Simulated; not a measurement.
# Li2B2O4, a composed functional: a self-consistent calculation at fixed positions

Program: an electronic-structure code (development build), plane waves with its own PAW datasets. The cell is strained, with displaced atoms. It was generated, and needn't be a real material.

## Input

Lengths are in Å, energies in eV and positions fractional. Keys for the starting density, mixing and convergence are left out.

```yaml
crystal:
  lattice:
    - [-0.006232, 4.215033, 0.004697]
    - [4.218428, -0.006232, -0.001708]
    - [2.107423, 2.100756, -3.278611]
  atoms:
    - { symbol: Li, position: [0.499514, 0.499067, 0.997101] }
    - { symbol: Li, position: [0.248113, 0.745949, 0.500453] }
    - { symbol: B, position: [0.99923, 0.995978, 0.998753] }
    - { symbol: B, position: [0.751649, 0.253397, 0.49827] }
    - { symbol: O, position: [0.376228, 0.274218, 0.750089] }
    - { symbol: O, position: [0.720474, 0.128791, 0.247238] }
    - { symbol: O, position: [0.86733, 0.965679, 0.753864] }
    - { symbol: O, position: [0.025533, 0.620721, 0.254678] }
kpoints:
  mp_grid: { grid: [5, 5, 6], shift: [0.5, 0.0, 0.0] }
magnetization:
  spin_polarized: false
scf:
  occupations: { method: fermi_dirac }
  lower_state_search: "off"
hamiltonian:
  pseudopotentials: { kind: paw }
  xc: { exchange: r2scan, correlation: pbe }
basis:
  ecutwfc: 500
```

## Result

- Free energy: -3008.2809 eV per cell, -376.0351 eV per atom (its zero depends on the PAW datasets)
- Energy extrapolated to zero smearing: -3008.2809 eV per cell
- Valence electrons: 36
- k-points at the start of the run: 76
- Spin: not polarised

Electrons near each atom are the smooth valence density's integral over a sphere (radii in Å: Li 1.40, B 1.15, O 0.95). The spheres may overlap, only waves up to 11 Å⁻¹ are summed, and the values aren't ionic charges.

| Atom | Electrons |
|---|---|
| Li 1 | 3.68 |
| Li 2 | 3.61 |
| B 3 | 4.79 |
| B 4 | 4.98 |
| O 5 | 6.03 |
| O 6 | 6.01 |
| O 7 | 6.03 |
| O 8 | 6.05 |

Long-wave Fourier components of the smooth valence density, as the integral over the cell of the density times exp(-iG·r), in electrons:

| h k l | d, Å | Re | Im |
|---|---|---|---|
| 1 0 0 | 3.550 | 3.19 | 3.67 |
| 0 1 1 | 3.550 | 3.38 | 3.50 |
| 0 1 0 | 3.547 | 3.21 | -3.38 |
| 1 0 1 | 3.543 | 3.16 | -3.38 |
| 0 0 1 | 3.280 | 0.06 | 0.04 |
| 1 -1 0 | 2.986 | -0.22 | -0.18 |
| 1 1 1 | 2.977 | -0.15 | -0.19 |
| 1 -1 -1 | 2.211 | 4.46 | -11.6 |
| 1 -1 1 | 2.206 | 4.46 | 11.7 |
| 1 1 0 | 2.206 | 3.95 | 11.7 |
| 1 1 2 | 2.204 | 4.52 | -11.6 |
| 0 2 1 | 2.109 | -4.85 | 0.04 |
| 2 0 1 | 2.107 | -4.92 | -0.16 |
| 1 0 -1 | 1.943 | -3.56 | 3.79 |

This state isn't known to be the ground state.
